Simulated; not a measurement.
# ZnCl, PBE: a self-consistent calculation at fixed positions

Program: an electronic-structure code (development build), plane waves with its own PAW datasets. The cell is a known structure type with other elements put in, then strained and with its atoms displaced. It was generated, and needn't be a real material.

## Input

Lengths are in Å, energies in eV and positions fractional. Keys for the starting density, mixing and convergence are left out.

```yaml
crystal:
  lattice:
    - [3.529394, 0.061438, -0.033713]
    - [0.061438, 3.4204, -0.017188]
    - [-0.033713, -0.017188, 3.464166]
  atoms:
    - { symbol: Zn, position: [0.01126, 0.017374, 0.007509] }
    - { symbol: Cl, position: [0.491455, 0.520145, 0.496587] }
kpoints:
  mp_grid: { grid: [5, 5, 5], shift: [0.5, 0.0, 0.5] }
magnetization:
  spin_polarized: false
scf:
  occupations: { method: fermi_dirac }
  lower_state_search: "off"
hamiltonian:
  pseudopotentials: { kind: paw }
  xc: pbe
basis:
  ecutwfc: 420
```

## Result

- Free energy: -4398.7180 eV per cell, -2199.3590 eV per atom (its zero depends on the PAW datasets)
- Energy extrapolated to zero smearing: -4398.6910 eV per cell
- Valence electrons: 19
- k-points at the start of the run: 63
- Spin: not polarised

Electrons near each atom are the smooth valence density's integral over a sphere (radii in Å: Zn 1.40, Cl 1.28). The spheres may overlap, only waves up to 11 Å⁻¹ are summed, and the values aren't ionic charges.

| Atom | Electrons |
|---|---|
| Zn 1 | 10.74 |
| Cl 2 | 6.12 |

Long-wave Fourier components of the smooth valence density, as its integral over the cell times exp(-iG·r), in electrons:

| h k l | d, Å | Re | Im |
|---|---|---|---|
| 1 0 0 | 3.527 | 4.79 | -0.87 |
| 0 0 1 | 3.464 | 4.81 | -0.51 |
| 0 1 0 | 3.419 | 4.80 | -0.46 |
| 1 1 0 | 2.499 | 9.95 | -1.53 |
| 1 0 -1 | 2.495 | 10.1 | -0.09 |
| 1 0 1 | 2.448 | 9.82 | -0.69 |
| 0 1 -1 | 2.445 | 9.81 | -0.82 |
| 0 1 1 | 2.422 | 9.65 | -1.40 |
| 1 -1 0 | 2.413 | 9.68 | 0.71 |
| 1 1 -1 | 2.047 | 5.06 | -0.73 |
| 1 1 1 | 2.007 | 4.93 | -1.39 |
| 1 -1 -1 | 1.986 | 5.08 | 0.34 |
| 1 -1 1 | 1.974 | 5.11 | -0.32 |
| 2 0 0 | 1.764 | 6.51 | -0.73 |

This state isn't known to be the ground state.
